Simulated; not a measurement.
# Zn2F4Se2Pd2O6, LDA: a self-consistent calculation at fixed positions

Program: an electronic-structure code (development build), plane waves with its own PAW datasets. The cell is a stack of two films. It was generated, and needn't be a real material.

## Input

Lengths are in Å, energies in eV and positions fractional. Keys for the starting density, mixing and convergence are left out.

```yaml
crystal:
  lattice:
    - [5.241502, 0.05129, -0.014109]
    - [-0.177388, 3.422425, -0.022259]
    - [-0.0319, -0.079721, 12.253456]
  atoms:
    - { symbol: Zn, position: [0.99956, 0.407358, 0.019472] }
    - { symbol: Zn, position: [0.489336, 0.8965, 0.182521] }
    - { symbol: F, position: [0.31139, 0.409583, 0.115201] }
    - { symbol: F, position: [0.799045, 0.918167, 0.091599] }
    - { symbol: F, position: [0.698172, 0.424511, 0.2318] }
    - { symbol: F, position: [0.178663, 0.967016, 0.268719] }
    - { symbol: Se, position: [0.81782, 0.057695, 0.901672] }
    - { symbol: Se, position: [0.16497, 0.954645, 0.580717] }
    - { symbol: Pd, position: [0.490575, 0.47728, 0.737254] }
    - { symbol: Pd, position: [0.49363, 0.500662, 0.413344] }
    - { symbol: O, position: [0.803646, 0.835549, 0.75788] }
    - { symbol: O, position: [0.227918, 0.228129, 0.44064] }
    - { symbol: O, position: [0.233146, 0.203387, 0.713336] }
    - { symbol: O, position: [0.771541, 0.816339, 0.383972] }
    - { symbol: O, position: [0.570482, 0.205825, 0.901209] }
    - { symbol: O, position: [0.437942, 0.805016, 0.562887] }
kpoints:
  mp_grid: { grid: [4, 5, 2], shift: [0.0, 0.5, 0.0] }
magnetization:
  spin_polarized: false
scf:
  occupations: { method: gaussian, width: 0.1829 }
  lower_state_search: "off"
hamiltonian:
  pseudopotentials: { kind: paw }
  xc: lda
basis:
  ecutwfc: 420
```

## Result

- Free energy: -37432.5634 eV per cell, -2339.5352 eV per atom (its zero depends on the PAW datasets)
- Energy extrapolated to zero smearing: -37432.4789 eV per cell
- Valence electrons: 156
- k-points at the start of the run: 22
- Spin: not polarised

Electrons near each atom are the smooth valence density's integral over a sphere (radii in Å: Zn 1.40, F 0.96, Se 1.40, Pd 1.40, O 0.95). The spheres may overlap, only waves up to 11 Å⁻¹ are summed, and the values aren't ionic charges.

| Atom | Electrons |
|---|---|
| Zn 1 | 11.53 |
| Zn 2 | 11.52 |
| F 3 | 6.67 |
| F 4 | 6.67 |
| F 5 | 6.62 |
| F 6 | 6.59 |
| Se 7 | 17.38 |
| Se 8 | 16.41 |
| Pd 9 | 18.11 |
| Pd 10 | 18.12 |
| O 11 | 5.56 |
| O 12 | 5.72 |
| O 13 | 5.89 |
| O 14 | 5.42 |
| O 15 | 6.19 |
| O 16 | 5.89 |

Long-wave Fourier components of the smooth valence density, as its integral over the cell times exp(-iG·r), in electrons:

| h k l | d, Å | Re | Im |
|---|---|---|---|
| 0 0 1 | 12.252 | -1.54 | 1.90 |
| 0 0 2 | 6.126 | -2.75 | -1.45 |
| 1 0 0 | 5.237 | -23.5 | -0.88 |
| 1 0 -1 | 4.826 | 17.6 | 24.5 |
| 1 0 1 | 4.805 | 16.0 | 32.1 |
| 0 0 3 | 4.084 | -4.63 | -10.8 |
| 1 0 -2 | 3.992 | 46.1 | 0.36 |
| 1 0 2 | 3.969 | -4.11 | -7.07 |
| 0 1 0 | 3.424 | 6.29 | -4.75 |
| 0 1 -1 | 3.309 | -4.32 | -17.9 |
| 0 1 1 | 3.286 | 10.1 | -10.7 |
| 1 0 -3 | 3.230 | 17.0 | -20.5 |
| 1 0 3 | 3.211 | 16.2 | 15.9 |
| 0 0 4 | 3.063 | -1.71 | 15.9 |

This state isn't known to be the ground state.
